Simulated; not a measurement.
# MoCl6K2, PBE: a self-consistent calculation at fixed positions

Program: an electronic-structure code (development build), plane waves with its own PAW datasets. The cell is strained, with displaced atoms. It was generated, and needn't be a real material.

## Input

Lengths are in Å, energies in eV and positions fractional. Keys for the starting density, mixing and convergence are left out.

```yaml
crystal:
  lattice:
    - [0.099284, 4.799144, 4.843717]
    - [4.742125, 0.152365, 4.790635]
    - [4.940955, 4.944892, -0.046465]
  atoms:
    - { symbol: Mo, position: [0.995077, 0.982449, 0.017049] }
    - { symbol: Cl, position: [0.778167, 0.228678, 0.243257] }
    - { symbol: Cl, position: [0.245316, 0.764347, 0.240713] }
    - { symbol: Cl, position: [0.221228, 0.77224, 0.748982] }
    - { symbol: Cl, position: [0.769978, 0.237345, 0.755241] }
    - { symbol: Cl, position: [0.175729, 0.249708, 0.780359] }
    - { symbol: Cl, position: [0.785045, 0.751823, 0.211662] }
    - { symbol: K, position: [0.29804, 0.22164, 0.253589] }
    - { symbol: K, position: [0.760984, 0.728719, 0.769505] }
kpoints:
  mp_grid: { grid: [4, 4, 3], shift: [0.0, 0.5, 0.0] }
magnetization:
  spin_polarized: false
scf:
  occupations: { method: fermi_dirac }
  lower_state_search: "off"
hamiltonian:
  pseudopotentials: { kind: paw }
  xc: pbe
basis:
  ecutwfc: 420
```

## Result

- Free energy: -14519.3057 eV per cell, -1613.2562 eV per atom (its zero depends on the PAW datasets)
- Energy extrapolated to zero smearing: -14519.1650 eV per cell
- Valence electrons: 74
- k-points at the start of the run: 24
- Spin: not polarised

Electrons near each atom are the smooth valence density's integral over a sphere (radii in Å: Mo 1.40, Cl 1.28, K 1.40). The spheres may overlap, only waves up to 11 Å⁻¹ are summed, and the values aren't ionic charges.

| Atom | Electrons |
|---|---|
| Mo 1 | 13.27 |
| Cl 2 | 6.33 |
| Cl 3 | 6.31 |
| Cl 4 | 6.31 |
| Cl 5 | 6.30 |
| Cl 6 | 6.40 |
| Cl 7 | 6.41 |
| K 8 | 7.81 |
| K 9 | 7.82 |

Long-wave Fourier components of the smooth valence density, as its integral over the cell times exp(-iG·r), in electrons:

| h k l | d, Å | Re | Im |
|---|---|---|---|
| 0 0 1 | 5.703 | 15.4 | -1.10 |
| 1 1 1 | 5.631 | 13.8 | 0.53 |
| 1 0 0 | 5.475 | 16.4 | 1.09 |
| 0 1 0 | 5.395 | 14.1 | 1.20 |
| 1 1 0 | 4.840 | 8.67 | 0.15 |
| 1 0 1 | 4.789 | 7.97 | 4.90 |
| 0 1 1 | 4.784 | 7.74 | -1.06 |
| 1 1 2 | 3.495 | 11.3 | -1.42 |
| 1 0 -1 | 3.438 | 12.7 | -1.06 |
| 2 1 1 | 3.408 | 12.0 | -3.58 |
| 0 1 -1 | 3.400 | 11.2 | 4.58 |
| 1 2 1 | 3.368 | 11.5 | 0.18 |
| 1 -1 0 | 3.284 | 10.5 | -3.03 |
| 0 1 2 | 2.955 | 7.96 | -0.73 |

This state isn't known to be the ground state.
